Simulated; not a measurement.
# MgMnF5Sb, PBE +U with spin-orbit coupling: a self-consistent calculation at fixed positions

Program: an electronic-structure code (development build), plane waves with its own PAW datasets. The cell is a crystal's, with a point defect. It was generated, and needn't be a real material.

## Input

Lengths are in Å, energies in eV and positions fractional. Keys for the starting density, mixing and convergence are left out.

```yaml
crystal:
  lattice:
    - [0.010592, -0.000706, 3.937048]
    - [4.023814, -3.341939, 1.979998]
    - [4.028523, 3.360102, -1.958271]
  atoms:
    - { symbol: Mg, position: [0.019325, 0.036817, 0.014571] }
    - { symbol: Mn, position: [0.017888, 0.504501, 0.457999], spin: 4.5, spin_axis: [0.71945, 0.60007, -0.34972] }
    - { symbol: F, position: [0.991176, 0.696321, 0.706017] }
    - { symbol: F, position: [0.044892, 0.248119, 0.292515] }
    - { symbol: F, position: [0.508132, 0.47104, 0.557239] }
    - { symbol: F, position: [0.655833, 0.808309, 0.188659] }
    - { symbol: F, position: [0.425601, 0.188894, 0.832402] }
    - { symbol: Sb, position: [0.322266, 0.891202, 0.525369] }
kpoints:
  mp_grid: { grid: [5, 4, 4], shift: [0.5, 0.5, 0.5] }
magnetization:
  noncollinear: true
  spin_orbit: true
scf:
  occupations: { method: fermi_dirac }
hamiltonian:
  pseudopotentials: { kind: paw_fr }
  xc: pbe
  hubbard:
    projectors: all-electron-ortho-atomic
    sites: [{ species: Mn, l: d, u_eff: 2.49 }]
basis:
  ecutwfc: 420
```

## Result

- Free energy: -16348.5568 eV per cell, -2043.5696 eV per atom (its zero depends on the PAW datasets)
- Energy extrapolated to zero smearing: -16348.5262 eV per cell
- Valence electrons: 75
- k-points at the start of the run: 80
- Spin: spinor wavefunctions
- Total spin moment of the cell: about (4.1, 1.9, -0.1) μB

Electrons near each atom are the smooth valence density's integral over a sphere (radii in Å: Mg 1.40, Mn 1.40, F 0.96, Sb 1.40). The spheres may overlap, only waves up to 11 Å⁻¹ are summed, and the values aren't ionic charges. The spin moments are the program's own, under a smooth weight round each atom that overlaps its neighbours', so an atom can show some of a neighbour's spin and they needn't add up to the total.

| Atom | Electrons | Spin moment (x, y, z), μB |
|---|---|---|
| Mg 1 | 9.15 | 0.00, 0.00, 0.00 |
| Mn 2 | 16.11 | 3.73, 1.71, -0.08 |
| F 3 | 6.81 | 0.34, 0.15, -0.02 |
| F 4 | 6.91 | 0.44, 0.20, -0.01 |
| F 5 | 6.85 | 0.50, 0.23, -0.01 |
| F 6 | 6.74 | 0.22, 0.10, -0.01 |
| F 7 | 6.72 | 0.04, 0.02, 0.00 |
| Sb 8 | 13.27 | -0.08, -0.03, -0.01 |

Eigenvalues of the Hubbard occupation matrices (spin and orbital together):

- Mn 2 3d: 0.05 0.06 0.07 0.09 0.15 0.94 0.98 0.99 0.99 0.99

Long-wave Fourier components of the smooth valence density, as its integral over the cell times exp(-iG·r), in electrons:

| h k l | d, Å | Re | Im |
|---|---|---|---|
| 0 0 1 | 5.162 | -19.7 | -0.32 |
| 0 1 0 | 5.139 | 1.16 | 4.69 |
| 0 1 1 | 4.026 | 17.1 | -8.91 |
| 1 1 0 | 3.544 | -9.92 | -7.58 |
| 1 0 -1 | 3.529 | -6.44 | 17.4 |
| 1 1 -1 | 3.395 | 20.2 | 0.73 |
| 1 0 0 | 3.394 | 11.1 | -9.75 |
| 0 1 -1 | 3.351 | 19.6 | -7.02 |
| 1 1 1 | 2.604 | -6.10 | 9.08 |
| 1 2 0 | 2.599 | 8.81 | -13.9 |
| 1 0 -2 | 2.592 | -0.70 | -14.6 |
| 1 -1 -1 | 2.586 | 0.75 | 6.02 |
| 0 0 2 | 2.581 | 10.8 | -1.38 |
| 0 2 0 | 2.570 | 5.45 | 2.72 |

This state isn't known to be the ground state.
